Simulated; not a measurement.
# N2Co2, LDA with spin-orbit coupling: a self-consistent calculation at fixed positions

Program: an electronic-structure code (development build), plane waves with its own PAW datasets. The cell is a known structure type with other elements put in, at an estimated volume. It was generated, and needn't be a real material.

## Input

Lengths are in Å, energies in eV and positions fractional. Keys for the starting density, mixing and convergence are left out.

```yaml
crystal:
  lattice:
    - [0.0, 2.098376, 2.098376]
    - [4.196752, 0.0, 4.196752]
    - [2.098376, 2.098376, 0.0]
  atoms:
    - { symbol: "N", position: [0.0, 0.0, 0.0] }
    - { symbol: Co, position: [0.5, 0.25, 0.5], spin: 2.56, spin_axis: [0.0, 0.0, 1.0] }
    - { symbol: "N", position: [0.0, 0.5, 0.0] }
    - { symbol: Co, position: [0.5, 0.75, 0.5], spin: 2.56, spin_axis: [0.99853, 0.0, -0.05414] }
kpoints:
  mp_grid: { grid: [7, 4, 7], shift: [0.5, 0.0, 0.5] }
magnetization:
  noncollinear: true
  spin_orbit: true
scf:
  occupations: { method: gaussian, width: 0.0478 }
hamiltonian:
  pseudopotentials: { kind: paw_fr }
  xc: lda
basis:
  ecutwfc: 420
```

## Result

The moments were held by a constraint that the input above leaves out: spin_locking {"lock_directions": true}.

- Free energy: -10871.3622 eV per cell, -2717.8406 eV per atom (its zero depends on the PAW datasets)
- Energy extrapolated to zero smearing: -10871.3568 eV per cell
- Valence electrons: 44
- k-points at the start of the run: 99
- Spin: spinor wavefunctions
- Total spin moment of the cell: about (0.7, 0.0, 0.7) μB

Electrons near each atom are the smooth valence density's integral over a sphere (radii in Å: N 1.02, Co 1.39). The spheres may overlap, only waves up to 11 Å⁻¹ are summed, and the values aren't ionic charges. The spin moments are the program's own, under a smooth weight round each atom that overlaps its neighbours', so an atom can show some of a neighbour's spin and they needn't add up to the total.

| Atom | Electrons | Spin moment (x, y, z), μB |
|---|---|---|
| N 1 | 4.73 | 0.08, 0.00, 0.08 |
| Co 2 | 16.92 | 0.01, 0.00, 0.56 |
| N 3 | 4.73 | 0.08, 0.00, 0.08 |
| Co 4 | 16.92 | 0.56, 0.00, -0.02 |

Long-wave Fourier components of the smooth valence density, as its integral over the cell times exp(-iG·r), in electrons:

| h k l | d, Å | Re | Im |
|---|---|---|---|
| 0 0 1 | 2.423 | -16.8 | 0.00 |
| 0 2 0 | 2.423 | -16.8 | 0.00 |
| 1 0 0 | 2.423 | -16.8 | 0.00 |
| 1 2 1 | 2.423 | -16.8 | 0.00 |
| 0 2 1 | 2.098 | 24.2 | 0.00 |
| 1 0 1 | 2.098 | 24.2 | 0.00 |
| 1 2 0 | 2.098 | 24.2 | 0.00 |
| 0 2 -1 | 1.484 | 15.9 | 0.00 |
| 1 0 -1 | 1.484 | 15.9 | 0.00 |
| 1 2 2 | 1.484 | 15.9 | 0.00 |
| 1 -2 0 | 1.484 | 15.9 | 0.00 |
| 1 4 1 | 1.484 | 15.9 | 0.00 |
| 2 2 1 | 1.484 | 15.9 | 0.00 |
| 0 2 2 | 1.265 | -9.96 | 0.00 |
